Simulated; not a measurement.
# O6Cu3LuSr2, PBE: a self-consistent calculation at fixed positions

Program: an electronic-structure code (development build), plane waves with its own PAW datasets. The cell is a known structure type with other elements put in, then strained and with its atoms displaced. It was generated, and needn't be a real material.

## Input

Lengths are in Å, energies in eV and positions fractional. Keys for the starting density, mixing and convergence are left out.

```yaml
crystal:
  lattice:
    - [3.780502, 0.050141, -0.020864]
    - [0.050141, 3.711936, -0.016216]
    - [-0.064339, -0.050006, 11.647427]
  atoms:
    - { symbol: O, position: [0.961432, 0.999837, 0.153124] }
    - { symbol: O, position: [0.959543, 0.015755, 0.844006] }
    - { symbol: Cu, position: [0.955105, 0.00479, 0.361336] }
    - { symbol: Cu, position: [0.995911, 0.965691, 0.650906] }
    - { symbol: Lu, position: [0.490927, 0.540069, 0.479077] }
    - { symbol: Sr, position: [0.499215, 0.50893, 0.188497] }
    - { symbol: Sr, position: [0.461642, 0.508969, 0.808302] }
    - { symbol: Cu, position: [0.008227, 0.982499, 0.998112] }
    - { symbol: O, position: [0.966118, 0.456148, 0.39126] }
    - { symbol: O, position: [0.440382, 0.968597, 0.386044] }
    - { symbol: O, position: [0.989466, 0.514602, 0.616332] }
    - { symbol: O, position: [0.53689, 0.995268, 0.621991] }
kpoints:
  mp_grid: { grid: [5, 5, 2], shift: [0.5, 0.0, 0.0] }
magnetization:
  spin_polarized: false
scf:
  occupations: { method: fermi_dirac }
  lower_state_search: "off"
hamiltonian:
  pseudopotentials: { kind: paw }
  xc: pbe
basis:
  ecutwfc: 420
```

## Result

- Free energy: -45106.0822 eV per cell, -3758.8402 eV per atom (its zero depends on the PAW datasets)
- Energy extrapolated to zero smearing: -45106.0404 eV per cell
- Valence electrons: 138
- k-points at the start of the run: 26
- Spin: not polarised

Electrons near each atom are the smooth valence density's integral over a sphere (radii in Å: O 0.95, Cu 1.40, Lu 1.40, Sr 1.40). The spheres may overlap, only waves up to 11 Å⁻¹ are summed, and the values aren't ionic charges.

| Atom | Electrons |
|---|---|
| O 1 | 5.63 |
| O 2 | 5.64 |
| Cu 3 | 19.79 |
| Cu 4 | 19.79 |
| Lu 5 | 23.42 |
| Sr 6 | 8.01 |
| Sr 7 | 8.01 |
| Cu 8 | 19.17 |
| O 9 | 5.86 |
| O 10 | 5.84 |
| O 11 | 5.73 |
| O 12 | 5.70 |

Long-wave Fourier components of the smooth valence density, as its integral over the cell times exp(-iG·r), in electrons:

| h k l | d, Å | Re | Im |
|---|---|---|---|
| 0 0 1 | 11.647 | -32.4 | -1.46 |
| 0 0 2 | 5.823 | 17.6 | 6.35 |
| 0 0 3 | 3.882 | 17.6 | -11.7 |
| 1 0 0 | 3.779 | 26.2 | 4.68 |
| 0 1 0 | 3.711 | 26.8 | 9.79 |
| 1 0 -1 | 3.606 | 14.1 | -6.23 |
| 1 0 1 | 3.583 | 19.1 | 1.46 |
| 0 1 -1 | 3.544 | 19.1 | -7.62 |
| 0 1 1 | 3.527 | 13.8 | -1.84 |
| 1 0 -2 | 3.186 | -4.38 | 1.50 |
| 1 0 2 | 3.155 | -5.59 | -6.45 |
| 0 1 -2 | 3.142 | -9.36 | 7.66 |
| 0 1 2 | 3.118 | -2.26 | 1.60 |
| 0 0 4 | 2.912 | -18.8 | 14.5 |

This state isn't known to be the ground state.
